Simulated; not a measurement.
# Cs2Cl4Ag2, r2SCAN: a self-consistent calculation at fixed positions

Program: an electronic-structure code (development build), plane waves with its own PAW datasets. The cell matches entry 1509264 of the Crystallography Open Database, at 1.013 times its volume per atom.

## Input

Lengths are in Å, energies in eV and positions fractional. Keys for the starting density, mixing and convergence are left out.

```yaml
crystal:
  lattice:
    - [4.393041, 0.0, 0.0]
    - [2.196521, -9.642171, 0.0]
    - [0.0, 0.0, -5.710271]
  atoms:
    - { symbol: Cs, position: [0.583, 0.834, 0.75] }
    - { symbol: Cs, position: [0.417, 0.166, 0.25] }
    - { symbol: Cl, position: [0.2199, 0.5602, 0.75] }
    - { symbol: Cl, position: [0.7801, 0.4398, 0.25] }
    - { symbol: Ag, position: [0.8001, 0.3998, 0.75] }
    - { symbol: Ag, position: [0.1999, 0.6002, 0.25] }
    - { symbol: Cl, position: [0.9295, 0.141, 0.75] }
    - { symbol: Cl, position: [0.0705, 0.859, 0.25] }
kpoints:
  mp_grid: { grid: [4, 2, 3], shift: [0.5, 0.0, 0.5] }
magnetization:
  spin_polarized: false
scf:
  occupations: { method: fermi_dirac }
  lower_state_search: "off"
hamiltonian:
  pseudopotentials: { kind: paw }
  xc: r2scan
total_charge: 2
basis:
  ecutwfc: 500
```

## Result

- Free energy: -30932.9823 eV per cell, -3866.6228 eV per atom (its zero depends on the PAW datasets)
- Energy extrapolated to zero smearing: -30932.8269 eV per cell
- Valence electrons: 82
- k-points at the start of the run: 8
- Spin: not polarised

Electrons near each atom are the smooth valence density's integral over a sphere (radii in Å: Cs 1.40, Cl 1.28, Ag 1.40). The spheres may overlap, only waves up to 11 Å⁻¹ are summed, and the values aren't ionic charges.

| Atom | Electrons |
|---|---|
| Cs 1 | 6.63 |
| Cs 2 | 6.63 |
| Cl 3 | 6.07 |
| Cl 4 | 6.07 |
| Ag 5 | 17.68 |
| Ag 6 | 17.68 |
| Cl 7 | 6.04 |
| Cl 8 | 6.04 |

Long-wave Fourier components of the smooth valence density, as its integral over the cell times exp(-iG·r), in electrons:

| h k l | d, Å | Re | Im |
|---|---|---|---|
| 0 1 0 | 9.642 | -25.0 | 0.00 |
| 0 1 1 | 4.913 | 13.3 | 0.00 |
| 0 1 -1 | 4.913 | -13.3 | 0.00 |
| 0 2 0 | 4.821 | 9.68 | 0.00 |
| 1 0 0 | 4.283 | 11.6 | 0.00 |
| 1 1 0 | 4.283 | 11.6 | 0.00 |
| 0 2 1 | 3.684 | -19.7 | 0.00 |
| 0 2 -1 | 3.684 | 19.7 | 0.00 |
| 1 2 0 | 3.627 | -25.5 | 0.00 |
| 1 -1 0 | 3.627 | -25.5 | 0.00 |
| 1 1 1 | 3.426 | 25.2 | 0.00 |
| 1 1 -1 | 3.426 | -25.2 | 0.00 |
| 1 0 1 | 3.426 | -25.2 | 0.00 |
| 1 0 -1 | 3.426 | 25.2 | 0.00 |

This state isn't known to be the ground state.
